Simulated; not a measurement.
# S2PdAg, r2SCAN: a self-consistent calculation at fixed positions

Program: an electronic-structure code (development build), plane waves with its own PAW datasets. The cell is a known structure type with other elements put in, at an estimated volume. It was generated, and needn't be a real material.

## Input

Lengths are in Å, energies in eV and positions fractional. Keys for the starting density, mixing and convergence are left out.

```yaml
crystal:
  lattice:
    - [2.877261, 0.0, 0.0]
    - [0.0, 3.734907, 0.0]
    - [0.0, 0.0, 6.340119]
  atoms:
    - { symbol: S, position: [0.5, 0.5, 0.779] }
    - { symbol: Pd, position: [0.5, 0.0, 0.539] }
    - { symbol: Ag, position: [0.0, 0.5, 0.462] }
    - { symbol: S, position: [0.0, 0.0, 0.22] }
kpoints:
  mp_grid: { grid: [6, 5, 3], shift: [0.5, 0.5, 0.5] }
magnetization:
  spin_polarized: false
scf:
  occupations: { method: fermi_dirac }
  lower_state_search: "off"
hamiltonian:
  pseudopotentials: { kind: paw }
  xc: r2scan
basis:
  ecutwfc: 500
```

## Result

- Free energy: -16398.1228 eV per cell, -4099.5307 eV per atom (its zero depends on the PAW datasets)
- Energy extrapolated to zero smearing: -16398.0726 eV per cell
- Valence electrons: 49
- k-points at the start of the run: 18
- Spin: not polarised

Electrons near each atom are the smooth valence density's integral over a sphere (radii in Å: S 1.32, Pd 1.40, Ag 1.40). The spheres may overlap, only waves up to 11 Å⁻¹ are summed, and the values aren't ionic charges.

| Atom | Electrons |
|---|---|
| S 1 | 5.30 |
| Pd 2 | 18.01 |
| Ag 3 | 18.92 |
| S 4 | 5.31 |

Long-wave Fourier components of the smooth valence density, as its integral over the cell times exp(-iG·r), in electrons:

| h k l | d, Å | Re | Im |
|---|---|---|---|
| 0 0 1 | 6.340 | -30.4 | -0.13 |
| 0 1 0 | 3.735 | -0.93 | 0.00 |
| 0 1 1 | 3.218 | 0.95 | 0.52 |
| 0 1 -1 | 3.218 | 0.95 | -0.52 |
| 0 0 2 | 3.170 | 17.2 | 0.24 |
| 1 0 0 | 2.877 | 1.00 | 0.00 |
| 1 0 1 | 2.620 | -0.93 | -9.03 |
| 1 0 -1 | 2.620 | -0.93 | 9.03 |
| 0 1 2 | 2.417 | -0.90 | -10.3 |
| 0 1 -2 | 2.417 | -0.90 | 10.3 |
| 1 1 0 | 2.279 | -16.0 | 0.00 |
| 1 -1 0 | 2.279 | -16.0 | 0.00 |
| 1 1 1 | 2.145 | 17.2 | 0.18 |
| 1 1 -1 | 2.145 | 17.2 | -0.18 |

This state isn't known to be the ground state.
